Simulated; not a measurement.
# F6PtMn, r2SCAN: a self-consistent calculation at fixed positions

Program: an electronic-structure code (development build), plane waves with its own PAW datasets. The cell matches entry 1536610 of the Crystallography Open Database, at 1.050 times its volume per atom.

## Input

Lengths are in Å, energies in eV and positions fractional. Keys for the starting density, mixing and convergence are left out.

```yaml
crystal:
  lattice:
    - [2.58663584, 1.49339852, 4.82093021]
    - [-2.58663584, 1.49339852, 4.82093021]
    - [0.0, -2.98678688, 4.82093021]
  atoms:
    - { symbol: F, position: [0.239, 0.649, 0.872] }
    - { symbol: F, position: [0.872, 0.239, 0.649] }
    - { symbol: F, position: [0.649, 0.872, 0.239] }
    - { symbol: F, position: [0.761, 0.351, 0.128] }
    - { symbol: F, position: [0.128, 0.761, 0.351] }
    - { symbol: F, position: [0.351, 0.128, 0.761] }
    - { symbol: Pt, position: [0.0, 0.0, 0.0] }
    - { symbol: Mn, position: [0.5, 0.5, 0.5] }
kpoints:
  mp_grid: { grid: [4, 4, 4], shift: [0.5, 0.5, 0.5] }
magnetization:
  spin_polarized: true
scf:
  occupations: { method: fermi_dirac }
hamiltonian:
  pseudopotentials: { kind: paw }
  xc: r2scan
basis:
  ecutwfc: 500
```

## Result

- Free energy: -21298.6538 eV per cell, -2662.3317 eV per atom (its zero depends on the PAW datasets)
- Energy extrapolated to zero smearing: -21298.6538 eV per cell
- Valence electrons: 75
- k-points at the start of the run: 12
- Spin: collinear
- Total spin moment of the cell: about 5.0 μB

Electrons near each atom are the smooth valence density's integral over a sphere (radii in Å: F 0.96, Pt 1.40, Mn 1.40). The spheres may overlap, only waves up to 11 Å⁻¹ are summed, and the values aren't ionic charges. The spin moments are the program's own, from other spheres that don't overlap.

| Atom | Electrons | Spin moment, μB |
|---|---|---|
| F 1 | 6.77 | 0.03 |
| F 2 | 6.77 | 0.03 |
| F 3 | 6.77 | 0.03 |
| F 4 | 6.77 | 0.03 |
| F 5 | 6.77 | 0.03 |
| F 6 | 6.77 | 0.03 |
| Pt 7 | 17.65 | 0.11 |
| Mn 8 | 14.10 | 4.14 |

Long-wave Fourier components of the smooth valence density, as its integral over the cell times exp(-iG·r), in electrons:

| h k l | d, Å | Re | Im |
|---|---|---|---|
| 1 1 1 | 4.821 | 4.15 | 0.00 |
| 0 0 1 | 4.280 | 3.54 | 0.00 |
| 0 1 0 | 4.280 | 3.54 | 0.00 |
| 1 0 0 | 4.280 | 3.54 | 0.00 |
| 1 1 0 | 3.808 | 30.4 | 0.00 |
| 0 1 1 | 3.808 | 30.4 | 0.00 |
| 1 0 1 | 3.808 | 30.4 | 0.00 |
| 1 2 1 | 2.814 | 14.4 | 0.00 |
| 1 1 2 | 2.814 | 14.4 | 0.00 |
| 2 1 1 | 2.814 | 14.4 | 0.00 |
| 0 1 -1 | 2.587 | 5.12 | 0.00 |
| 1 0 -1 | 2.587 | 5.12 | 0.00 |
| 1 -1 0 | 2.587 | 5.12 | 0.00 |
| 2 2 1 | 2.430 | -1.45 | 0.00 |

This state isn't known to be the ground state.
